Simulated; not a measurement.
# C8Te3Zn3, PBE: a self-consistent calculation at fixed positions

Program: an electronic-structure code (development build), plane waves with its own PAW datasets. The cell is a stack of two films. It was generated, and needn't be a real material.

## Input

Lengths are in Å, energies in eV and positions fractional. Keys for the starting density, mixing and convergence are left out.

```yaml
crystal:
  lattice:
    - [3.007119, 0.001486, 0.000464]
    - [-0.001741, -3.521191, 0.000189]
    - [0.002602, -0.000904, 16.843726]
  atoms:
    - { symbol: C, position: [0.091013, 0.274636, 0.03743] }
    - { symbol: C, position: [0.608734, 0.796576, 0.095329] }
    - { symbol: C, position: [0.102669, 0.304384, 0.157165] }
    - { symbol: C, position: [0.562577, 0.772555, 0.218096] }
    - { symbol: C, position: [0.588469, 0.558535, 0.029124] }
    - { symbol: C, position: [0.097334, 0.054577, 0.091598] }
    - { symbol: C, position: [0.615151, 0.558881, 0.160941] }
    - { symbol: C, position: [0.136611, 0.028946, 0.21706] }
    - { symbol: Te, position: [0.376335, 0.873478, 0.325398] }
    - { symbol: Te, position: [0.382434, 0.825221, 0.568399] }
    - { symbol: Te, position: [0.380884, 0.858783, 0.812341] }
    - { symbol: Zn, position: [0.898703, 0.352019, 0.450636] }
    - { symbol: Zn, position: [0.88026, 0.357731, 0.693477] }
    - { symbol: Zn, position: [0.908041, 0.34415, 0.939381] }
kpoints:
  mp_grid: { grid: [6, 5, 1], shift: [0.0, 0.0, 0.5] }
magnetization:
  spin_polarized: false
scf:
  occupations: { method: cold, width: 0.0269 }
  lower_state_search: "off"
hamiltonian:
  pseudopotentials: { kind: paw }
  xc: pbe
basis:
  ecutwfc: 420
```

## Result

- Free energy: -32884.7292 eV per cell, -2348.9092 eV per atom (its zero depends on the PAW datasets)
- Energy extrapolated to zero smearing: -32884.7290 eV per cell
- Valence electrons: 116
- k-points at the start of the run: 16
- Spin: not polarised

Electrons near each atom are the smooth valence density's integral over a sphere (radii in Å: C 1.06, Te 1.40, Zn 1.40). The spheres may overlap, only waves up to 11 Å⁻¹ are summed, and the values aren't ionic charges.

| Atom | Electrons |
|---|---|
| C 1 | 4.81 |
| C 2 | 4.74 |
| C 3 | 4.68 |
| C 4 | 4.91 |
| C 5 | 4.20 |
| C 6 | 5.11 |
| C 7 | 5.07 |
| C 8 | 4.45 |
| Te 9 | 14.60 |
| Te 10 | 14.10 |
| Te 11 | 14.10 |
| Zn 12 | 11.05 |
| Zn 13 | 11.00 |
| Zn 14 | 11.82 |

Long-wave Fourier components of the smooth valence density, as its integral over the cell times exp(-iG·r), in electrons:

| h k l | d, Å | Re | Im |
|---|---|---|---|
| 0 0 1 | 16.844 | 0.25 | -1.31 |
| 0 0 2 | 8.422 | -0.79 | -1.31 |
| 0 0 3 | 5.615 | -1.79 | -0.30 |
| 0 0 4 | 4.211 | -0.18 | -5.86 |
| 0 1 0 | 3.521 | 2.78 | 3.90 |
| 0 1 1 | 3.447 | -0.16 | -12.3 |
| 0 1 -1 | 3.447 | -7.70 | -1.75 |
| 0 0 5 | 3.369 | -0.33 | 6.52 |
| 0 1 2 | 3.249 | -11.5 | -8.07 |
| 0 1 -2 | 3.248 | -12.0 | -15.6 |
| 1 0 0 | 3.007 | -1.04 | -4.63 |
| 0 1 3 | 2.983 | -14.8 | -1.98 |
| 0 1 -3 | 2.983 | 5.15 | -14.3 |
| 1 0 1 | 2.961 | 1.19 | 7.06 |

This state isn't known to be the ground state.
